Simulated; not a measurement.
# As2Rh2La2, PBEsol: a self-consistent calculation at fixed positions

Program: an electronic-structure code (development build), plane waves with its own PAW datasets. The cell matches entry 1532308 of the Crystallography Open Database, at 0.994 times its volume per atom.

## Input

Lengths are in Å, energies in eV and positions fractional. Keys for the starting density, mixing and convergence are left out.

```yaml
crystal:
  lattice:
    - [0.0, 4.179106, 0.0]
    - [4.179106, 0.0, 0.0]
    - [2.089553, 2.089553, -7.460907]
  atoms:
    - { symbol: As, position: [0.0, 0.0, 0.0] }
    - { symbol: As, position: [0.75, 0.25, 0.5] }
    - { symbol: Rh, position: [0.16511, 0.16511, 0.66978] }
    - { symbol: Rh, position: [0.91511, 0.41511, 0.16978] }
    - { symbol: La, position: [0.5808, 0.5808, 0.8384] }
    - { symbol: La, position: [0.3308, 0.8308, 0.3384] }
kpoints:
  mp_grid: { grid: [5, 5, 3], shift: [0.0, 0.0, 0.5] }
magnetization:
  spin_polarized: false
scf:
  occupations: { method: fermi_dirac }
  lower_state_search: "off"
hamiltonian:
  pseudopotentials: { kind: paw }
  xc: pbesol
basis:
  ecutwfc: 420
```

## Result

- Free energy: -34632.9592 eV per cell, -5772.1599 eV per atom (its zero depends on the PAW datasets)
- Energy extrapolated to zero smearing: -34632.8999 eV per cell
- Valence electrons: 86
- k-points at the start of the run: 24
- Spin: not polarised

Electrons near each atom are the smooth valence density's integral over a sphere (radii in Å: As 1.40, Rh 1.40, La 1.40). The spheres may overlap, only waves up to 11 Å⁻¹ are summed, and the values aren't ionic charges.

| Atom | Electrons |
|---|---|
| As 1 | 14.41 |
| As 2 | 14.41 |
| Rh 3 | 16.45 |
| Rh 4 | 16.45 |
| La 5 | 8.22 |
| La 6 | 8.22 |

Long-wave Fourier components of the smooth valence density, as its integral over the cell times exp(-iG·r), in electrons:

| h k l | d, Å | Re | Im |
|---|---|---|---|
| 0 1 0 | 4.024 | 4.89 | -21.5 |
| 0 1 1 | 4.024 | 4.89 | 21.5 |
| 1 0 0 | 4.024 | 21.5 | 4.89 |
| 1 0 1 | 4.024 | 21.5 | -4.89 |
| 0 0 2 | 3.731 | 4.58 | -11.3 |
| 0 1 2 | 3.200 | -5.14 | -3.04 |
| 0 1 -1 | 3.200 | -5.14 | 3.04 |
| 1 0 2 | 3.200 | 3.04 | -5.14 |
| 1 0 -1 | 3.200 | 3.04 | 5.14 |
| 1 1 0 | 2.747 | 12.9 | -23.1 |
| 1 1 2 | 2.747 | 12.9 | 23.1 |
| 1 -1 1 | 2.747 | 12.9 | 23.1 |
| 1 -1 -1 | 2.747 | 12.9 | -23.1 |
| 0 1 3 | 2.429 | 23.8 | 5.52 |

This state isn't known to be the ground state.
